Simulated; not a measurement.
# Si2NdRu2SnF2N2H4, a composed functional: a self-consistent calculation at fixed positions

Program: an electronic-structure code (development build), plane waves with its own PAW datasets. The cell is a stack of two films. It was generated, and needn't be a real material.

## Input

Lengths are in Å, energies in eV and positions fractional. Keys for the starting density, mixing and convergence are left out.

```yaml
crystal:
  lattice:
    - [3.78308, 0.016236, -0.007659]
    - [-1.914802, -5.420802, 0.01261]
    - [-0.019966, -0.015975, 10.175582]
  atoms:
    - { symbol: Si, position: [0.393349, 0.633719, 0.102116] }
    - { symbol: Si, position: [0.142611, 0.146671, 0.220026] }
    - { symbol: Nd, position: [0.830463, 0.526217, 0.386731] }
    - { symbol: Ru, position: [0.956801, 0.817513, 0.045201] }
    - { symbol: Ru, position: [0.515933, 0.937003, 0.266074] }
    - { symbol: Sn, position: [0.68917, 0.890526, 0.883728] }
    - { symbol: F, position: [0.479919, 0.570297, 0.788328] }
    - { symbol: F, position: [0.66725, 0.90932, 0.565158] }
    - { symbol: "N", position: [0.22743, 0.018638, 0.789283] }
    - { symbol: "N", position: [0.961284, 0.471759, 0.557969] }
    - { symbol: H, position: [0.219659, 0.981648, 0.708505] }
    - { symbol: H, position: [0.978662, 0.525765, 0.649362] }
    - { symbol: H, position: [0.336815, 0.236988, 0.799924] }
    - { symbol: H, position: [0.865959, 0.276616, 0.544194] }
kpoints:
  mp_grid: { grid: [5, 4, 2], shift: [0.0, 0.0, 0.5] }
magnetization:
  spin_polarized: false
scf:
  occupations: { method: fermi_dirac }
  lower_state_search: "off"
hamiltonian:
  pseudopotentials: { kind: paw }
  xc:
    exchange: { pbe: { weight: 1.0, kappa: 1.24, mu: 0.2407 } }
    correlation: { pbe: { weight: 1.0, beta: 0.0312 } }
basis:
  ecutwfc: 420
```

## Result

- Free energy: -29042.1784 eV per cell, -2074.4413 eV per atom (its zero depends on the PAW datasets)
- Energy extrapolated to zero smearing: -29041.8802 eV per cell
- Valence electrons: 96
- k-points at the start of the run: 20
- Spin: not polarised

Electrons near each atom are the smooth valence density's integral over a sphere (radii in Å: Si 1.40, Nd 1.40, Ru 1.40, Sn 1.40, F 0.96, N 1.02, H 0.66). The spheres may overlap, only waves up to 11 Å⁻¹ are summed, and the values aren't ionic charges.

| Atom | Electrons |
|---|---|
| Si 1 | 4.03 |
| Si 2 | 3.72 |
| Nd 3 | 11.99 |
| Ru 4 | 16.09 |
| Ru 5 | 15.42 |
| Sn 6 | 13.08 |
| F 7 | 6.72 |
| F 8 | 6.61 |
| N 9 | 5.33 |
| N 10 | 5.51 |
| H 11 | 1.35 |
| H 12 | 1.01 |
| H 13 | 0.70 |
| H 14 | 0.88 |

Long-wave Fourier components of the smooth valence density, as its integral over the cell times exp(-iG·r), in electrons:

| h k l | d, Å | Re | Im |
|---|---|---|---|
| 0 0 1 | 10.175 | 7.22 | -6.08 |
| 0 1 0 | 5.412 | 15.9 | 30.2 |
| 0 0 2 | 5.088 | -3.39 | 9.35 |
| 0 1 1 | 4.785 | 17.1 | 11.7 |
| 0 1 -1 | 4.772 | 14.2 | 16.9 |
| 0 1 2 | 3.713 | -7.17 | 4.87 |
| 0 1 -2 | 3.701 | -5.98 | 8.78 |
| 1 -1 0 | 3.581 | 1.07 | 4.00 |
| 1 0 0 | 3.562 | -3.86 | 18.4 |
| 0 0 3 | 3.392 | -2.06 | 4.81 |
| 1 -1 -1 | 3.383 | 25.0 | -14.9 |
| 1 -1 1 | 3.373 | 10.1 | 12.8 |
| 1 0 -1 | 3.365 | 0.16 | -2.29 |
| 1 0 1 | 3.359 | 4.12 | -5.60 |

This state isn't known to be the ground state.
